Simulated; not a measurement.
# NaO3Nb, HSE06: a self-consistent calculation at fixed positions

Program: an electronic-structure code (development build), plane waves with its own PAW datasets. The cell is a crystal's, with a point defect. It was generated, and needn't be a real material.

## Input

Lengths are in Å, energies in eV and positions fractional. Keys for the starting density, mixing and convergence are left out.

```yaml
crystal:
  lattice:
    - [3.856949, -0.038132, -0.02853]
    - [-0.038132, 3.986857, 0.024851]
    - [-0.02853, 0.024851, 3.851271]
  atoms:
    - { symbol: Na, position: [0.009181, 0.996118, 0.050143] }
    - { symbol: O, position: [0.469154, 0.5196, 0.477138] }
    - { symbol: O, position: [0.477949, 0.509356, 0.010587] }
    - { symbol: Nb, position: [0.006814, 0.493963, 0.459382], spin: 1.0 }
    - { symbol: O, position: [0.470486, 0.994989, 0.465289] }
kpoints:
  mp_grid: { grid: [5, 5, 5], shift: [0, 0, 0] }
magnetization:
  spin_polarized: true
scf:
  occupations: { method: methfessel_paxton, width: 0.2122 }
hamiltonian:
  pseudopotentials: { kind: paw }
  xc: hse06
basis:
  ecutwfc: 420
```

## Result

- Free energy: -7732.3545 eV per cell, -1546.4709 eV per atom (its zero depends on the PAW datasets)
- Energy extrapolated to zero smearing: -7732.3544 eV per cell
- Valence electrons: 40
- k-points at the start of the run: 63
- Spin: collinear
- Total spin moment of the cell: about 1.1 μB

Electrons near each atom are the smooth valence density's integral over a sphere (radii in Å: Na 1.40, O 0.95, Nb 1.40). The spheres may overlap, only waves up to 11 Å⁻¹ are summed, and the values aren't ionic charges. The spin moments are the program's own, from other spheres that don't overlap.

| Atom | Electrons | Spin moment, μB |
|---|---|---|
| Na 1 | 8.55 | 0.06 |
| O 2 | 5.82 | -0.25 |
| O 3 | 5.45 | -0.03 |
| Nb 4 | 11.67 | 0.67 |
| O 5 | 5.45 | -0.69 |

Long-wave Fourier components of the smooth valence density, as its integral over the cell times exp(-iG·r), in electrons:

| h k l | d, Å | Re | Im |
|---|---|---|---|
| 0 1 0 | 3.986 | -6.06 | 0.91 |
| 1 0 0 | 3.856 | 0.71 | -3.46 |
| 0 0 1 | 3.851 | -5.96 | -6.49 |
| 1 -1 0 | 2.799 | 4.02 | 1.44 |
| 0 1 1 | 2.787 | 8.02 | -0.49 |
| 0 1 -1 | 2.752 | 7.74 | 0.50 |
| 1 1 0 | 2.745 | 4.33 | -0.42 |
| 1 0 -1 | 2.745 | 4.42 | 2.76 |
| 1 0 1 | 2.705 | 3.46 | -0.98 |
| 1 -1 -1 | 2.285 | 13.5 | -0.17 |
| 1 -1 1 | 2.243 | 13.3 | -1.25 |
| 1 1 -1 | 2.237 | 13.3 | 1.10 |
| 1 1 1 | 2.233 | 12.9 | -0.08 |
| 0 2 0 | 1.993 | 17.8 | -0.33 |

This state isn't known to be the ground state.
